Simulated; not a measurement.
# Pb3La, r2SCAN: a self-consistent calculation at fixed positions

Program: an electronic-structure code (development build), plane waves with its own PAW datasets. The cell matches entry 1539054 of the Crystallography Open Database, at 0.982 times its volume per atom.

## Input

Lengths are in Å, energies in eV and positions fractional. Keys for the starting density, mixing and convergence are left out.

```yaml
crystal:
  lattice:
    - [4.87369535, 0.0, 0.0]
    - [0.0, 4.87369535, 0.0]
    - [0.0, 0.0, 4.87369535]
  atoms:
    - { symbol: Pb, position: [0.0, 0.5, 0.5] }
    - { symbol: Pb, position: [0.5, 0.0, 0.5] }
    - { symbol: Pb, position: [0.5, 0.5, 0.0] }
    - { symbol: La, position: [0.0, 0.0, 0.0] }
kpoints:
  mp_grid: { grid: [4, 4, 4], shift: [0.0, 0.0, 0.0] }
magnetization:
  spin_polarized: false
scf:
  occupations: { method: fermi_dirac, width: 0.0232 }
  lower_state_search: "off"
hamiltonian:
  pseudopotentials: { kind: paw }
  xc: r2scan
basis:
  ecutwfc: 500
```

## Result

- Free energy: -42029.2564 eV per cell, -10507.3141 eV per atom (its zero depends on the PAW datasets)
- Energy extrapolated to zero smearing: -42029.2518 eV per cell
- Valence electrons: 53
- k-points at the start of the run: 10
- Spin: not polarised

Electrons near each atom are the smooth valence density's integral over a sphere (radii in Å: Pb 1.40, La 1.40). The spheres may overlap, only waves up to 11 Å⁻¹ are summed, and the values aren't ionic charges.

| Atom | Electrons |
|---|---|
| Pb 1 | 12.09 |
| Pb 2 | 12.09 |
| Pb 3 | 12.09 |
| La 4 | 8.20 |

Long-wave Fourier components of the smooth valence density, as its integral over the cell times exp(-iG·r), in electrons:

| h k l | d, Å | Re | Im |
|---|---|---|---|
| 0 0 1 | 4.874 | -3.62 | 0.00 |
| 0 1 0 | 4.874 | -3.62 | 0.00 |
| 1 0 0 | 4.874 | -3.62 | 0.00 |
| 0 1 1 | 3.446 | -3.74 | 0.00 |
| 0 1 -1 | 3.446 | -3.74 | 0.00 |
| 1 0 1 | 3.446 | -3.74 | 0.00 |
| 1 0 -1 | 3.446 | -3.74 | 0.00 |
| 1 1 0 | 3.446 | -3.74 | 0.00 |
| 1 -1 0 | 3.446 | -3.74 | 0.00 |
| 1 1 1 | 2.814 | 24.4 | 0.00 |
| 1 1 -1 | 2.814 | 24.4 | 0.00 |
| 1 -1 1 | 2.814 | 24.4 | 0.00 |
| 1 -1 -1 | 2.814 | 24.4 | 0.00 |
| 0 0 2 | 2.437 | 20.0 | 0.00 |

This state isn't known to be the ground state.
